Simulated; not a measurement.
# OLi2, a composed functional: a self-consistent calculation at fixed positions

Program: an electronic-structure code (development build), plane waves with its own PAW datasets. The cell matches entry 4311895 of the Crystallography Open Database, at 1.036 times its volume per atom.

## Input

Lengths are in Å, energies in eV and positions fractional. Keys for the starting density, mixing and convergence are left out.

```yaml
crystal:
  lattice:
    - [0.0, 2.34063, 2.34063]
    - [2.34063, 0.0, 2.34063]
    - [2.34063, 2.34063, 0.0]
  atoms:
    - { symbol: O, position: [0.0, 0.0, 0.0] }
    - { symbol: Li, position: [0.25, 0.25, 0.25] }
    - { symbol: Li, position: [0.75, 0.75, 0.75] }
kpoints:
  mp_grid: { grid: [7, 7, 7], shift: [0.0, 0.0, 0.0] }
magnetization:
  spin_polarized: false
scf:
  occupations: { method: fermi_dirac }
  lower_state_search: "off"
hamiltonian:
  pseudopotentials: { kind: paw }
  xc:
    exchange: { pbe: { weight: 1.0, kappa: 1.087, mu: 0.21 } }
    correlation: pbe
basis:
  ecutwfc: 420
```

## Result

- Free energy: -980.2475 eV per cell, -326.7492 eV per atom (its zero depends on the PAW datasets)
- Energy extrapolated to zero smearing: -980.2475 eV per cell
- Valence electrons: 12
- k-points at the start of the run: 20
- Spin: not polarised

Electrons near each atom are the smooth valence density's integral over a sphere (radii in Å: O 0.95, Li 1.40). The spheres may overlap, only waves up to 11 Å⁻¹ are summed, and the values aren't ionic charges.

| Atom | Electrons |
|---|---|
| O 1 | 5.70 |
| Li 2 | 3.56 |
| Li 3 | 3.56 |

Long-wave Fourier components of the smooth valence density, as its integral over the cell times exp(-iG·r), in electrons:

| h k l | d, Å | Re | Im |
|---|---|---|---|
| 0 0 1 | 2.703 | 4.28 | 0.00 |
| 0 1 0 | 2.703 | 4.28 | 0.00 |
| 1 0 0 | 2.703 | 4.28 | 0.00 |
| 1 1 1 | 2.703 | 4.28 | 0.00 |
| 0 1 1 | 2.341 | 0.38 | 0.00 |
| 1 0 1 | 2.341 | 0.38 | 0.00 |
| 1 1 0 | 2.341 | 0.38 | 0.00 |
| 0 1 -1 | 1.655 | 4.81 | 0.00 |
| 1 0 -1 | 1.655 | 4.81 | 0.00 |
| 1 1 2 | 1.655 | 4.81 | 0.00 |
| 1 2 1 | 1.655 | 4.81 | 0.00 |
| 1 -1 0 | 1.655 | 4.81 | 0.00 |
| 2 1 1 | 1.655 | 4.81 | 0.00 |
| 0 1 2 | 1.411 | 1.48 | 0.00 |

This state isn't known to be the ground state.
